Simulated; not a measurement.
# C4B4Dy2, PBE: a self-consistent calculation at fixed positions

Program: an electronic-structure code (development build), plane waves with its own PAW datasets. The cell is strained, with displaced atoms. It was generated, and needn't be a real material.

## Input

Lengths are in Å, energies in eV and positions fractional. Keys for the starting density, mixing and convergence are left out.

```yaml
crystal:
  lattice:
    - [5.322525, 1.3e-05, 0.000408]
    - [1.3e-05, 5.322821, 0.000157]
    - [0.000271, 0.000104, 3.528767]
  atoms:
    - { symbol: C, position: [0.150754, 0.668777, 0.489168] }
    - { symbol: C, position: [0.307929, 0.159167, 0.517841] }
    - { symbol: C, position: [0.807347, 0.319748, 0.51445] }
    - { symbol: C, position: [0.67283, 0.816489, 0.497329] }
    - { symbol: B, position: [0.396655, 0.8309, 0.480625] }
    - { symbol: B, position: [0.112485, 0.364594, 0.526516] }
    - { symbol: B, position: [0.619642, 0.141429, 0.476673] }
    - { symbol: B, position: [0.843958, 0.641074, 0.512498] }
    - { symbol: Dy, position: [0.998397, 0.990851, 0.008071] }
    - { symbol: Dy, position: [0.488571, 0.509869, 0.02821] }
kpoints:
  mp_grid: { grid: [4, 4, 5], shift: [0.5, 0.5, 0.0] }
magnetization:
  spin_polarized: false
scf:
  occupations: { method: fermi_dirac }
  lower_state_search: "off"
hamiltonian:
  pseudopotentials: { kind: paw }
  xc: pbe
basis:
  ecutwfc: 420
```

## Result

- Free energy: -22832.8583 eV per cell, -2283.2858 eV per atom (its zero depends on the PAW datasets)
- Energy extrapolated to zero smearing: -22832.1685 eV per cell
- Valence electrons: 68
- k-points at the start of the run: 40
- Spin: not polarised

Electrons near each atom are the smooth valence density's integral over a sphere (radii in Å: C 1.06, B 1.15, Dy 1.40). The spheres may overlap, only waves up to 11 Å⁻¹ are summed, and the values aren't ionic charges.

| Atom | Electrons |
|---|---|
| C 1 | 4.23 |
| C 2 | 4.14 |
| C 3 | 4.36 |
| C 4 | 4.64 |
| B 5 | 3.77 |
| B 6 | 3.72 |
| B 7 | 3.81 |
| B 8 | 4.12 |
| Dy 9 | 18.05 |
| Dy 10 | 18.13 |

Long-wave Fourier components of the smooth valence density, as its integral over the cell times exp(-iG·r), in electrons:

| h k l | d, Å | Re | Im |
|---|---|---|---|
| 0 1 0 | 5.323 | -0.30 | 2.43 |
| 1 0 0 | 5.322 | -0.06 | -0.20 |
| 1 1 0 | 3.764 | 23.5 | 0.45 |
| 1 -1 0 | 3.764 | 23.9 | 1.19 |
| 0 0 1 | 3.529 | 10.0 | -2.94 |
| 1 0 1 | 2.941 | 0.10 | 0.58 |
| 0 1 1 | 2.941 | 1.21 | 2.46 |
| 0 1 -1 | 2.941 | -0.51 | -0.14 |
| 1 0 -1 | 2.941 | 0.33 | -3.36 |
| 0 2 0 | 2.661 | 16.7 | -0.79 |
| 2 0 0 | 2.661 | 17.8 | 0.77 |
| 1 1 1 | 2.575 | 26.2 | -1.68 |
| 1 -1 1 | 2.574 | 25.7 | -1.17 |
| 1 -1 -1 | 2.574 | 24.9 | 3.20 |

This state isn't known to be the ground state.
